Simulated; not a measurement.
# Ba2F2Cu2Ge2, PBEsol: a self-consistent calculation at fixed positions

Program: an electronic-structure code (development build), plane waves with its own PAW datasets. The cell is a known structure type with other elements put in, at an estimated volume. It was generated, and needn't be a real material.

## Input

Lengths are in Å, energies in eV and positions fractional. Keys for the starting density, mixing and convergence are left out.

```yaml
crystal:
  lattice:
    - [4.25892082, 0.0, 0.0]
    - [0.0, 4.25892082, 0.0]
    - [0.0, 0.0, 9.38357665]
  atoms:
    - { symbol: Ba, position: [0.75, 0.75, 0.35079] }
    - { symbol: Ba, position: [0.25, 0.25, 0.64921] }
    - { symbol: F, position: [0.25, 0.75, 0.5] }
    - { symbol: F, position: [0.75, 0.25, 0.5] }
    - { symbol: Cu, position: [0.25, 0.75, 0.0] }
    - { symbol: Cu, position: [0.75, 0.25, 0.0] }
    - { symbol: Ge, position: [0.25, 0.25, 0.16604] }
    - { symbol: Ge, position: [0.75, 0.75, 0.83396] }
kpoints:
  mp_grid: { grid: [4, 4, 2], shift: [0.0, 0.0, 0.5] }
magnetization:
  spin_polarized: false
scf:
  occupations: { method: fermi_dirac, width: 0.0126 }
  lower_state_search: "off"
hamiltonian:
  pseudopotentials: { kind: paw }
  xc: pbesol
basis:
  ecutwfc: 420
```

## Result

- Free energy: -35016.6775 eV per cell, -4377.0847 eV per atom (its zero depends on the PAW datasets)
- Energy extrapolated to zero smearing: -35016.6725 eV per cell
- Valence electrons: 100
- k-points at the start of the run: 6
- Spin: not polarised

Electrons near each atom are the smooth valence density's integral over a sphere (radii in Å: Ba 1.40, F 0.96, Cu 1.40, Ge 1.40). The spheres may overlap, only waves up to 11 Å⁻¹ are summed, and the values aren't ionic charges.

| Atom | Electrons |
|---|---|
| Ba 1 | 7.39 |
| Ba 2 | 7.39 |
| F 3 | 6.72 |
| F 4 | 6.72 |
| Cu 5 | 18.36 |
| Cu 6 | 18.36 |
| Ge 7 | 12.82 |
| Ge 8 | 12.82 |

Long-wave Fourier components of the smooth valence density, as its integral over the cell times exp(-iG·r), in electrons:

| h k l | d, Å | Re | Im |
|---|---|---|---|
| 0 0 1 | 9.384 | 26.3 | 0.00 |
| 0 0 2 | 4.692 | 31.1 | 0.00 |
| 0 1 1 | 3.878 | -10.8 | 0.00 |
| 0 1 -1 | 3.878 | 10.8 | 0.00 |
| 1 0 1 | 3.878 | -10.8 | 0.00 |
| 1 0 -1 | 3.878 | 10.8 | 0.00 |
| 0 1 2 | 3.154 | -24.4 | 0.00 |
| 0 1 -2 | 3.154 | 24.4 | 0.00 |
| 1 0 2 | 3.154 | -24.4 | 0.00 |
| 1 0 -2 | 3.154 | 24.4 | 0.00 |
| 0 0 3 | 3.128 | 5.45 | 0.00 |
| 1 1 0 | 3.011 | 13.9 | 0.00 |
| 1 -1 0 | 3.011 | -13.9 | 0.00 |
| 1 1 1 | 2.868 | 12.0 | 0.00 |

This state isn't known to be the ground state.
